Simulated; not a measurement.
# Ni5Dy, PBE: a self-consistent calculation at fixed positions

Program: an electronic-structure code (development build), plane waves with its own PAW datasets. The cell matches entry 2310321 of the Crystallography Open Database, at 0.987 times its volume per atom.

## Input

Lengths are in Å, energies in eV and positions fractional. Keys for the starting density, mixing and convergence are left out.

```yaml
crystal:
  lattice:
    - [4.84790451, 0.0, 0.0]
    - [-2.42395225, 4.19841076, 0.0]
    - [0.0, 0.0, 3.95180386]
  atoms:
    - { symbol: Ni, position: [0.5, 0.0, 0.5], spin: 2.0 }
    - { symbol: Ni, position: [0.5, 0.5, 0.5], spin: -2.0 }
    - { symbol: Ni, position: [0.0, 0.5, 0.5], spin: 2.0 }
    - { symbol: Dy, position: [0.0, 0.0, 0.0], spin: -5.0 }
    - { symbol: Ni, position: [0.3333, 0.6667, 0.0], spin: 2.0 }
    - { symbol: Ni, position: [0.6666, 0.3333, 0.0], spin: -2.0 }
kpoints:
  mp_grid: { grid: [4, 4, 5], shift: [0.0, 0.0, 0.5] }
magnetization:
  spin_polarized: true
scf:
  occupations: { method: gaussian, width: 0.101 }
hamiltonian:
  pseudopotentials: { kind: paw }
  xc: pbe
basis:
  ecutwfc: 420
```

## Result

- Free energy: -39805.6774 eV per cell, -6634.2796 eV per atom (its zero depends on the PAW datasets)
- Energy extrapolated to zero smearing: -39805.6427 eV per cell
- Valence electrons: 110
- k-points at the start of the run: 42 (the crystal's symmetry wasn't imposed)
- Spin: collinear
- Total spin moment of the cell: about -6.8 μB

Electrons near each atom are the smooth valence density's integral over a sphere (radii in Å: Ni 1.38, Dy 1.40). The spheres may overlap, only waves up to 11 Å⁻¹ are summed, and the values aren't ionic charges. The spin moments are the program's own, from other spheres that don't overlap.

| Atom | Electrons | Spin moment, μB |
|---|---|---|
| Ni 1 | 17.95 | -0.46 |
| Ni 2 | 17.95 | -0.46 |
| Ni 3 | 17.95 | -0.46 |
| Dy 4 | 17.85 | -4.75 |
| Ni 5 | 17.94 | -0.41 |
| Ni 6 | 17.94 | -0.41 |

Long-wave Fourier components of the smooth valence density, as its integral over the cell times exp(-iG·r), in electrons:

| h k l | d, Å | Re | Im |
|---|---|---|---|
| 0 1 0 | 4.198 | -15.6 | 0.00 |
| 1 0 0 | 4.198 | -15.6 | 0.00 |
| 1 -1 0 | 4.198 | -15.6 | 0.00 |
| 0 0 1 | 3.952 | -0.26 | 0.00 |
| 0 1 1 | 2.878 | 12.2 | 0.00 |
| 0 1 -1 | 2.878 | 12.2 | 0.00 |
| 1 0 1 | 2.878 | 12.2 | 0.00 |
| 1 0 -1 | 2.878 | 12.2 | 0.00 |
| 1 -1 1 | 2.878 | 12.2 | 0.00 |
| 1 -1 -1 | 2.878 | 12.2 | 0.00 |
| 1 1 0 | 2.424 | 22.5 | 0.01 |
| 1 -2 0 | 2.424 | 22.5 | 0.01 |
| 2 -1 0 | 2.424 | 22.5 | 0.02 |
| 0 2 0 | 2.099 | 30.7 | 0.00 |

This state isn't known to be the ground state. An open f shell has many self-consistent states, and a run often ends in a higher one.
